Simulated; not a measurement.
# Zn4Au4Eu4, RPBE: a self-consistent calculation at fixed positions

Program: an electronic-structure code (development build), plane waves with its own PAW datasets. The cell is a known structure type with other elements put in, then strained and with its atoms displaced. It was generated, and needn't be a real material.

## Input

Lengths are in Å, energies in eV and positions fractional. Keys for the starting density, mixing and convergence are left out.

```yaml
crystal:
  lattice:
    - [7.369064, -0.025099, 0.023508]
    - [-0.014975, 4.291863, -0.051739]
    - [0.02735, -0.100885, 8.38081]
  atoms:
    - { symbol: Zn, position: [0.12044, 0.251246, 0.087319] }
    - { symbol: Zn, position: [0.341454, 0.734151, 0.574166] }
    - { symbol: Zn, position: [0.626791, 0.238617, 0.425228] }
    - { symbol: Zn, position: [0.858487, 0.783022, 0.934514] }
    - { symbol: Au, position: [0.239282, 0.277888, 0.390573] }
    - { symbol: Au, position: [0.237665, 0.689937, 0.875994] }
    - { symbol: Au, position: [0.757357, 0.284562, 0.106223] }
    - { symbol: Au, position: [0.79818, 0.753468, 0.62603] }
    - { symbol: Eu, position: [0.036415, 0.256676, 0.671677] }
    - { symbol: Eu, position: [0.463943, 0.709878, 0.148061] }
    - { symbol: Eu, position: [0.516636, 0.226444, 0.799803] }
    - { symbol: Eu, position: [0.001343, 0.71469, 0.331304] }
kpoints:
  mp_grid: { grid: [3, 4, 2], shift: [0.5, 0.5, 0.0] }
magnetization:
  spin_polarized: false
scf:
  occupations: { method: fermi_dirac }
  lower_state_search: "off"
hamiltonian:
  pseudopotentials: { kind: paw }
  xc: rpbe
basis:
  ecutwfc: 420
```

## Result

- Free energy: -101039.5944 eV per cell, -8419.9662 eV per atom (its zero depends on the PAW datasets)
- Energy extrapolated to zero smearing: -101037.9265 eV per cell
- Valence electrons: 192
- k-points at the start of the run: 12
- Spin: not polarised

Electrons near each atom are the smooth valence density's integral over a sphere (radii in Å: Zn 1.40, Au 1.40, Eu 1.40). The spheres may overlap, only waves up to 11 Å⁻¹ are summed, and the values aren't ionic charges.

| Atom | Electrons |
|---|---|
| Zn 1 | 11.23 |
| Zn 2 | 11.27 |
| Zn 3 | 11.02 |
| Zn 4 | 11.22 |
| Au 5 | 18.04 |
| Au 6 | 17.97 |
| Au 7 | 17.92 |
| Au 8 | 17.97 |
| Eu 9 | 14.90 |
| Eu 10 | 14.77 |
| Eu 11 | 14.76 |
| Eu 12 | 14.87 |

Long-wave Fourier components of the smooth valence density, as its integral over the cell times exp(-iG·r), in electrons:

| h k l | d, Å | Re | Im |
|---|---|---|---|
| 0 0 1 | 8.379 | -0.67 | 3.90 |
| 1 0 0 | 7.369 | 9.93 | -6.49 |
| 1 0 1 | 5.551 | -4.66 | 5.66 |
| 1 0 -1 | 5.516 | -3.14 | 5.43 |
| 0 1 0 | 4.291 | -13.8 | -1.28 |
| 0 0 2 | 4.189 | 2.55 | -5.76 |
| 0 1 -1 | 3.857 | 11.4 | -3.04 |
| 0 1 1 | 3.782 | -15.7 | 8.66 |
| 1 -1 0 | 3.719 | -2.91 | 4.09 |
| 1 1 0 | 3.697 | 0.38 | 13.0 |
| 2 0 0 | 3.684 | -14.7 | 1.47 |
| 1 0 2 | 3.652 | 26.0 | 1.51 |
| 1 0 -2 | 3.632 | -24.5 | 3.92 |
| 1 -1 1 | 3.430 | -12.3 | 7.68 |

This state isn't known to be the ground state.
